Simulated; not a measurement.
# Bi4O12Cu4, PBE +U: a self-consistent calculation at fixed positions

Program: an electronic-structure code (development build), plane waves with its own PAW datasets. The cell is a known structure type with other elements put in, at an estimated volume. It was generated, and needn't be a real material.

## Input

Lengths are in Å, energies in eV and positions fractional. Keys for the starting density, mixing and convergence are left out.

```yaml
crystal:
  lattice:
    - [2.71354419, 4.69999213, 0.0]
    - [-5.42708837, 9.39998426, 0.0]
    - [0.0, -3.13332775, 4.50732884]
  atoms:
    - { symbol: Bi, position: [0.0, 0.0, 0.0], spin: 0.0 }
    - { symbol: Bi, position: [0.0, 0.5, 0.0], spin: 0.0 }
    - { symbol: Bi, position: [0.5, 0.25, 0.5], spin: 0.0 }
    - { symbol: Bi, position: [0.5, 0.75, 0.5], spin: 0.0 }
    - { symbol: O, position: [0.4907, 0.2177, 0.8743], spin: 0.0 }
    - { symbol: O, position: [0.4907, 0.7177, 0.8743], spin: 0.0 }
    - { symbol: O, position: [0.9482, 0.24535, 0.8743], spin: 0.0 }
    - { symbol: O, position: [0.9482, 0.74535, 0.8743], spin: 0.0 }
    - { symbol: O, position: [0.4354, 0.4741, 0.8743], spin: 0.0 }
    - { symbol: O, position: [0.4354, 0.9741, 0.8743], spin: 0.0 }
    - { symbol: O, position: [0.4482, 0.4677, 0.3743], spin: 0.0 }
    - { symbol: O, position: [0.4482, 0.9677, 0.3743], spin: 0.0 }
    - { symbol: O, position: [0.9354, 0.49535, 0.3743], spin: 0.0 }
    - { symbol: O, position: [0.9354, 0.99535, 0.3743], spin: 0.0 }
    - { symbol: O, position: [0.9907, 0.2241, 0.3743], spin: 0.0 }
    - { symbol: O, position: [0.9907, 0.7241, 0.3743], spin: 0.0 }
    - { symbol: Cu, position: [0.2222, 0.1111, 0.6666], spin: 1.0 }
    - { symbol: Cu, position: [0.2222, 0.6111, 0.6666], spin: -1.0 }
    - { symbol: Cu, position: [0.7222, 0.3611, 0.1666], spin: 1.0 }
    - { symbol: Cu, position: [0.7222, 0.8611, 0.1666], spin: -1.0 }
kpoints:
  mp_grid: { grid: [4, 2, 4], shift: [0.0, 0.0, 0.0] }
magnetization:
  spin_polarized: true
scf:
  occupations: { method: fermi_dirac, width: 0.0152 }
hamiltonian:
  pseudopotentials: { kind: paw }
  xc: pbe
  hubbard:
    projectors: all-electron-ortho-atomic
    sites: [{ species: Cu, l: d, u_eff: 2.38 }]
basis:
  ecutwfc: 420
```

## Result

- Free energy: -82877.6994 eV per cell, -4143.8850 eV per atom (its zero depends on the PAW datasets)
- Energy extrapolated to zero smearing: -82877.6973 eV per cell
- Valence electrons: 208
- k-points at the start of the run: 20
- Spin: collinear

Electrons near each atom are the smooth valence density's integral over a sphere (radii in Å: Bi 1.40, O 0.95, Cu 1.40). The spheres may overlap, only waves up to 11 Å⁻¹ are summed, and the values aren't ionic charges. The spin moments are the program's own, from other spheres that don't overlap.

| Atom | Electrons | Spin moment, μB |
|---|---|---|
| Bi 1 | 12.63 | 0.00 |
| Bi 2 | 12.63 | 0.00 |
| Bi 3 | 12.63 | 0.00 |
| Bi 4 | 12.63 | 0.00 |
| O 5 | 5.65 | 0.03 |
| O 6 | 5.65 | 0.03 |
| O 7 | 5.65 | 0.03 |
| O 8 | 5.65 | 0.03 |
| O 9 | 5.65 | 0.03 |
| O 10 | 5.65 | 0.03 |
| O 11 | 5.65 | -0.03 |
| O 12 | 5.65 | -0.03 |
| O 13 | 5.65 | -0.03 |
| O 14 | 5.65 | -0.03 |
| O 15 | 5.65 | -0.03 |
| O 16 | 5.65 | -0.03 |
| Cu 17 | 19.75 | 0.48 |
| Cu 18 | 19.75 | 0.48 |
| Cu 19 | 19.75 | -0.48 |
| Cu 20 | 19.75 | -0.48 |

Long-wave Fourier components of the smooth valence density, as its integral over the cell times exp(-iG·r), in electrons:

| h k l | d, Å | Re | Im |
|---|---|---|---|
| 1 0 -1 | 3.859 | -36.2 | 33.5 |
| 0 2 -1 | 3.859 | -36.2 | 33.5 |
| 1 2 0 | 3.859 | -36.2 | -33.5 |
| 1 0 1 | 2.744 | 60.8 | 22.5 |
| 0 2 1 | 2.744 | 60.8 | 22.5 |
| 1 2 -2 | 2.744 | 60.8 | -22.5 |
| 1 -2 0 | 2.713 | 65.8 | 0.00 |
| 2 2 -1 | 2.713 | 65.8 | 0.00 |
| 1 4 -1 | 2.713 | 65.8 | 0.00 |
| 1 -2 1 | 2.325 | 7.08 | -6.97 |
| 1 -2 -1 | 2.325 | -7.08 | -6.97 |
| 2 2 0 | 2.325 | -7.08 | 6.97 |
| 1 4 0 | 2.325 | 7.08 | -6.97 |
| 2 2 -2 | 2.325 | 7.08 | 6.97 |

This state isn't known to be the ground state.
